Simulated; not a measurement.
# CaSb2, PBE with spin-orbit coupling: a self-consistent calculation at fixed positions

Program: an electronic-structure code (development build), plane waves with its own PAW datasets. The cell is a known structure type with other elements put in, at an estimated volume. It was generated, and needn't be a real material.

## Input

Lengths are in Å, energies in eV and positions fractional. Keys for the starting density, mixing and convergence are left out.

```yaml
crystal:
  lattice:
    - [2.028011, 3.512614, 0.0]
    - [-2.028011, 3.512614, 0.0]
    - [0.0, 0.0, 6.301318]
  atoms:
    - { symbol: Ca, position: [0.0, 0.0, 0.0] }
    - { symbol: Sb, position: [0.33333, 0.33334, 0.25] }
    - { symbol: Sb, position: [0.66667, 0.66666, 0.75] }
kpoints:
  mp_grid: { grid: [5, 5, 3], shift: [0.0, 0.0, 0.0] }
magnetization:
  noncollinear: true
  spin_orbit: true
scf:
  occupations: { method: fermi_dirac }
hamiltonian:
  pseudopotentials: { kind: paw_fr }
  xc: pbe
basis:
  ecutwfc: 420
```

## Result

- Free energy: -14789.0309 eV per cell, -4929.6770 eV per atom (its zero depends on the PAW datasets)
- Energy extrapolated to zero smearing: -14788.9480 eV per cell
- Valence electrons: 40
- k-points at the start of the run: 12
- Spin: spinor wavefunctions, with every site's spin moment under 0.01 μB

Electrons near each atom are the smooth valence density's integral over a sphere (radii in Å: Ca 1.40, Sb 1.40). The spheres may overlap, only waves up to 11 Å⁻¹ are summed, and the values aren't ionic charges.

| Atom | Electrons |
|---|---|
| Ca 1 | 8.87 |
| Sb 2 | 13.06 |
| Sb 3 | 13.06 |

Long-wave Fourier components of the smooth valence density, as its integral over the cell times exp(-iG·r), in electrons:

| h k l | d, Å | Re | Im |
|---|---|---|---|
| 0 0 1 | 6.301 | 8.47 | 0.00 |
| 0 1 0 | 3.513 | -3.59 | 0.00 |
| 1 0 0 | 3.513 | -3.59 | 0.00 |
| 1 1 0 | 3.513 | -3.59 | 0.00 |
| 0 0 2 | 3.151 | -12.5 | 0.00 |
| 0 1 1 | 3.068 | -9.87 | 0.00 |
| 0 1 -1 | 3.068 | 21.3 | 0.00 |
| 1 0 1 | 3.068 | -9.87 | 0.00 |
| 1 0 -1 | 3.068 | 21.3 | 0.00 |
| 1 1 1 | 3.068 | 21.3 | 0.00 |
| 1 1 -1 | 3.068 | -9.87 | 0.00 |
| 0 1 2 | 2.345 | 11.4 | 0.00 |
| 0 1 -2 | 2.345 | 11.6 | 0.00 |
| 1 0 2 | 2.345 | 11.4 | 0.00 |

This state isn't known to be the ground state.
